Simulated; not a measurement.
# Tb4Te4Se4Ga, a composed functional: a self-consistent calculation at fixed positions

Program: an electronic-structure code (development build), plane waves with its own PAW datasets. The cell is a known structure type with other elements put in, then strained and with its atoms displaced. It was generated, and needn't be a real material.

## Input

Lengths are in Å, energies in eV and positions fractional. Keys for the starting density, mixing and convergence are left out.

```yaml
crystal:
  lattice:
    - [0.0012, 5.713534, 5.589445]
    - [5.454739, -0.026082, 5.616726]
    - [5.438533, 5.724609, -0.009875]
  atoms:
    - { symbol: Tb, position: [0.608116, 0.581022, 0.598645] }
    - { symbol: Tb, position: [0.202954, 0.593292, 0.599162] }
    - { symbol: Tb, position: [0.596974, 0.602654, 0.205009] }
    - { symbol: Tb, position: [0.607432, 0.207991, 0.586083] }
    - { symbol: Te, position: [0.865545, 0.878045, 0.851475] }
    - { symbol: Te, position: [0.4005, 0.859302, 0.861921] }
    - { symbol: Te, position: [0.866684, 0.859428, 0.408702] }
    - { symbol: Te, position: [0.859458, 0.427211, 0.854521] }
    - { symbol: Se, position: [0.368543, 0.365505, 0.368365] }
    - { symbol: Se, position: [0.897674, 0.353678, 0.367172] }
    - { symbol: Se, position: [0.386599, 0.361692, 0.884963] }
    - { symbol: Se, position: [0.361035, 0.904031, 0.374508] }
    - { symbol: Ga, position: [0.998022, 0.993315, 0.993918] }
kpoints:
  mp_grid: { grid: [3, 3, 3], shift: [0.0, 0.0, 0.0] }
magnetization:
  spin_polarized: false
scf:
  occupations: { method: fermi_dirac }
  lower_state_search: standard
hamiltonian:
  pseudopotentials: { kind: paw }
  xc: { exchange: r2scan, correlation: pbesol }
basis:
  ecutwfc: 500
```

## Result

- Free energy: -93612.7620 eV per cell, -7200.9817 eV per atom (its zero depends on the PAW datasets)
- Energy extrapolated to zero smearing: -93612.6710 eV per cell
- Valence electrons: 217
- k-points at the start of the run: 14
- Spin: not polarised

Electrons near each atom are the smooth valence density's integral over a sphere (radii in Å: Tb 1.40, Te 1.40, Se 1.40, Ga 1.40). The spheres may overlap, only waves up to 11 Å⁻¹ are summed, and the values aren't ionic charges.

| Atom | Electrons |
|---|---|
| Tb 1 | 17.13 |
| Tb 2 | 17.06 |
| Tb 3 | 17.03 |
| Tb 4 | 17.17 |
| Te 5 | 14.30 |
| Te 6 | 14.23 |
| Te 7 | 14.24 |
| Te 8 | 14.25 |
| Se 9 | 15.28 |
| Se 10 | 15.34 |
| Se 11 | 15.33 |
| Se 12 | 15.20 |
| Ga 13 | 11.95 |

Long-wave Fourier components of the smooth valence density, as its integral over the cell times exp(-iG·r), in electrons:

| h k l | d, Å | Re | Im |
|---|---|---|---|
| 0 1 0 | 6.483 | -26.2 | 11.4 |
| 0 0 1 | 6.458 | -29.8 | 15.5 |
| 1 1 1 | 6.444 | -26.3 | -11.8 |
| 1 0 0 | 6.442 | -25.4 | 15.3 |
| 1 0 1 | 5.732 | 16.8 | 0.10 |
| 1 1 0 | 5.608 | 23.8 | 0.79 |
| 0 1 1 | 5.446 | 19.1 | 1.74 |
| 0 1 -1 | 4.022 | 18.7 | 5.10 |
| 2 1 1 | 3.995 | 16.2 | -4.32 |
| 1 -1 0 | 3.953 | 17.8 | -5.14 |
| 1 1 2 | 3.943 | 17.7 | 2.57 |
| 1 2 1 | 3.913 | 19.0 | 8.50 |
| 1 0 -1 | 3.901 | 16.7 | -1.22 |
| 1 -1 1 | 3.443 | 23.8 | -12.2 |

This state isn't known to be the ground state.
